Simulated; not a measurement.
# LaKGa3, r2SCAN: a self-consistent calculation at fixed positions

Program: an electronic-structure code (development build), plane waves with its own PAW datasets. The cell is a known structure type with other elements put in, at an estimated volume. It was generated, and needn't be a real material.

## Input

Lengths are in Å, energies in eV and positions fractional. Keys for the starting density, mixing and convergence are left out.

```yaml
crystal:
  lattice:
    - [0.0, 4.627268, 0.0]
    - [4.627268, 0.0, 0.0]
    - [2.313634, 2.313634, -5.643092]
  atoms:
    - { symbol: La, position: [0.1336, 0.1336, 0.7328] }
    - { symbol: K, position: [0.5204, 0.5204, 0.9592] }
    - { symbol: Ga, position: [0.8827, 0.3827, 0.2346] }
    - { symbol: Ga, position: [0.3827, 0.8827, 0.2346] }
    - { symbol: Ga, position: [0.7515, 0.7515, 0.497] }
kpoints:
  mp_grid: { grid: [4, 4, 3], shift: [0.5, 0.5, 0.5] }
magnetization:
  spin_polarized: false
scf:
  occupations: { method: fermi_dirac }
  lower_state_search: "off"
hamiltonian:
  pseudopotentials: { kind: paw }
  xc: r2scan
basis:
  ecutwfc: 500
```

## Result

- Free energy: -19176.9718 eV per cell, -3835.3944 eV per atom (its zero depends on the PAW datasets)
- Energy extrapolated to zero smearing: -19176.9221 eV per cell
- Valence electrons: 59
- k-points at the start of the run: 16
- Spin: not polarised

Electrons near each atom are the smooth valence density's integral over a sphere (radii in Å: La 1.40, K 1.40, Ga 1.40). The spheres may overlap, only waves up to 11 Å⁻¹ are summed, and the values aren't ionic charges.

| Atom | Electrons |
|---|---|
| La 1 | 8.13 |
| K 2 | 8.18 |
| Ga 3 | 11.92 |
| Ga 4 | 11.92 |
| Ga 5 | 12.02 |

Long-wave Fourier components of the smooth valence density, as its integral over the cell times exp(-iG·r), in electrons:

| h k l | d, Å | Re | Im |
|---|---|---|---|
| 0 0 1 | 5.643 | -3.04 | -13.5 |
| 0 1 0 | 4.281 | -2.15 | 6.82 |
| 0 1 1 | 4.281 | -2.15 | -6.82 |
| 1 0 0 | 4.281 | -2.15 | 6.82 |
| 1 0 1 | 4.281 | -2.15 | -6.82 |
| 1 1 1 | 3.272 | 0.28 | 0.00 |
| 1 -1 0 | 3.272 | 0.30 | 0.00 |
| 0 1 2 | 2.919 | -7.73 | 9.27 |
| 0 1 -1 | 2.919 | -7.73 | -9.27 |
| 1 0 2 | 2.919 | -7.73 | 9.27 |
| 1 0 -1 | 2.919 | -7.73 | -9.27 |
| 1 1 0 | 2.831 | -6.37 | -22.0 |
| 1 1 2 | 2.831 | -6.37 | 22.0 |
| 1 -1 1 | 2.831 | -6.37 | 22.0 |

This state isn't known to be the ground state.
